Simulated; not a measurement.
# Ni2Ag4O4, PBE +U: a self-consistent calculation at fixed positions

Program: an electronic-structure code (development build), plane waves with its own PAW datasets. The cell matches entry 1509683 of the Crystallography Open Database, at 0.977 times its volume per atom.

## Input

Lengths are in Å, energies in eV and positions fractional. Keys for the starting density, mixing and convergence are left out.

```yaml
crystal:
  lattice:
    - [1.44834299, 0.83620189, 7.94827893]
    - [-2.89668599, 1.67240378, 15.89655786]
    - [0.0, -1.67240378, 7.94827893]
  atoms:
    - { symbol: Ni, position: [0.0, 0.0, 0.0] }
    - { symbol: Ni, position: [0.0, 0.5, 0.0] }
    - { symbol: Ag, position: [0.21395, 0.106975, 0.21395] }
    - { symbol: Ag, position: [0.21395, 0.606975, 0.21395] }
    - { symbol: Ag, position: [0.78605, 0.393025, 0.78605] }
    - { symbol: Ag, position: [0.78605, 0.893025, 0.78605] }
    - { symbol: O, position: [0.37589, 0.187945, 0.37589] }
    - { symbol: O, position: [0.37589, 0.687945, 0.37589] }
    - { symbol: O, position: [0.62411, 0.312055, 0.62411] }
    - { symbol: O, position: [0.62411, 0.812055, 0.62411] }
kpoints:
  mp_grid: { grid: [7, 4, 7], shift: [0.0, 0.0, 0.0] }
magnetization:
  spin_polarized: true
scf:
  occupations: { method: methfessel_paxton, width: 0.0781 }
hamiltonian:
  pseudopotentials: { kind: paw }
  xc: pbe
  hubbard:
    projectors: all-electron-ortho-atomic
    sites: [{ species: Ni, l: d, u: 5.56, j: 0.41 }]
basis:
  ecutwfc: 420
```

## Result

- Free energy: -44301.6051 eV per cell, -4430.1605 eV per atom (its zero depends on the PAW datasets)
- Energy extrapolated to zero smearing: -44301.6049 eV per cell
- Valence electrons: 136
- k-points at the start of the run: 60
- Spin: collinear
- Total spin moment of the cell: about 2.4 μB

Electrons near each atom are the smooth valence density's integral over a sphere (radii in Å: Ni 1.38, Ag 1.40, O 0.95). The spheres may overlap, only waves up to 11 Å⁻¹ are summed, and the values aren't ionic charges. The spin moments are the program's own, from other spheres that don't overlap.

| Atom | Electrons | Spin moment, μB |
|---|---|---|
| Ni 1 | 18.41 | 1.34 |
| Ni 2 | 18.41 | 1.34 |
| Ag 3 | 18.07 | -0.01 |
| Ag 4 | 18.07 | -0.01 |
| Ag 5 | 18.07 | -0.01 |
| Ag 6 | 18.07 | -0.01 |
| O 7 | 5.65 | -0.12 |
| O 8 | 5.65 | -0.12 |
| O 9 | 5.65 | -0.12 |
| O 10 | 5.65 | -0.12 |

Long-wave Fourier components of the smooth valence density, as its integral over the cell times exp(-iG·r), in electrons:

| h k l | d, Å | Re | Im |
|---|---|---|---|
| 1 2 1 | 7.948 | 5.56 | 0.00 |
| 2 4 2 | 3.974 | 17.1 | 0.00 |
| 3 6 3 | 2.649 | 53.8 | 0.00 |
| 0 0 1 | 2.495 | 23.2 | 0.00 |
| 1 0 0 | 2.495 | 23.2 | 0.00 |
| 0 2 0 | 2.495 | 23.2 | 0.00 |
| 0 2 1 | 2.455 | -13.9 | 0.00 |
| 1 2 0 | 2.455 | -13.9 | 0.00 |
| 1 0 1 | 2.455 | -13.9 | 0.00 |
| 1 2 2 | 2.312 | 33.6 | 0.00 |
| 2 2 1 | 2.312 | 33.6 | 0.00 |
| 1 4 1 | 2.312 | 33.6 | 0.00 |
| 1 4 2 | 2.220 | 67.2 | 0.00 |
| 2 4 1 | 2.220 | 67.2 | 0.00 |

This state isn't known to be the ground state.
